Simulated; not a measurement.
# Na3Se2, PBE with spin-orbit coupling: a self-consistent calculation at fixed positions

Program: an electronic-structure code (development build), plane waves with its own PAW datasets. The cell is a known structure type with other elements put in, at an estimated volume. It was generated, and needn't be a real material.

## Input

Lengths are in Å, energies in eV and positions fractional. Keys for the starting density, mixing and convergence are left out.

```yaml
crystal:
  lattice:
    - [4.688712, 0.0, 0.0]
    - [-0.034367, 4.68859, 0.0]
    - [-0.034367, -0.034622, 4.688457]
  atoms:
    - { symbol: Na, position: [0.0, 0.25, 0.75] }
    - { symbol: Na, position: [0.75, 0.0, 0.25] }
    - { symbol: Na, position: [0.25, 0.75, 0.0] }
    - { symbol: Se, position: [0.26, 0.26, 0.26] }
    - { symbol: Se, position: [0.74, 0.74, 0.74] }
kpoints:
  mp_grid: { grid: [4, 4, 4], shift: [0.0, 0.0, 0.0] }
magnetization:
  noncollinear: true
  spin_orbit: true
scf:
  occupations: { method: fermi_dirac, width: 0.1353 }
hamiltonian:
  pseudopotentials: { kind: paw_fr }
  xc: pbe
basis:
  ecutwfc: 420
```

## Result

- Free energy: -15400.0002 eV per cell, -3080.0000 eV per atom (its zero depends on the PAW datasets)
- Energy extrapolated to zero smearing: -15399.8772 eV per cell
- Valence electrons: 59
- k-points at the start of the run: 13
- Spin: spinor wavefunctions, with every site's spin moment under 0.01 μB

Electrons near each atom are the smooth valence density's integral over a sphere (radii in Å: Na 1.40, Se 1.40). The spheres may overlap, only waves up to 11 Å⁻¹ are summed, and the values aren't ionic charges.

| Atom | Electrons |
|---|---|
| Na 1 | 8.58 |
| Na 2 | 8.58 |
| Na 3 | 8.58 |
| Se 4 | 15.08 |
| Se 5 | 15.08 |

Long-wave Fourier components of the smooth valence density, as its integral over the cell times exp(-iG·r), in electrons:

| h k l | d, Å | Re | Im |
|---|---|---|---|
| 0 1 0 | 4.689 | 5.99 | 0.00 |
| 1 0 0 | 4.689 | 5.99 | 0.00 |
| 0 0 1 | 4.689 | 5.99 | 0.00 |
| 0 1 -1 | 3.328 | 16.4 | 13.8 |
| 1 -1 0 | 3.328 | 16.4 | 13.8 |
| 1 0 -1 | 3.328 | 16.4 | -13.8 |
| 1 1 0 | 3.303 | -16.2 | 0.00 |
| 0 1 1 | 3.303 | -16.2 | 0.00 |
| 1 0 1 | 3.303 | -16.2 | 0.00 |
| 1 1 -1 | 2.714 | -7.61 | 0.00 |
| 1 -1 1 | 2.714 | -7.61 | 0.00 |
| 1 -1 -1 | 2.714 | -7.61 | 0.00 |
| 1 1 1 | 2.687 | 22.7 | 0.00 |
| 0 2 0 | 2.344 | -23.7 | 0.00 |

This state isn't known to be the ground state.
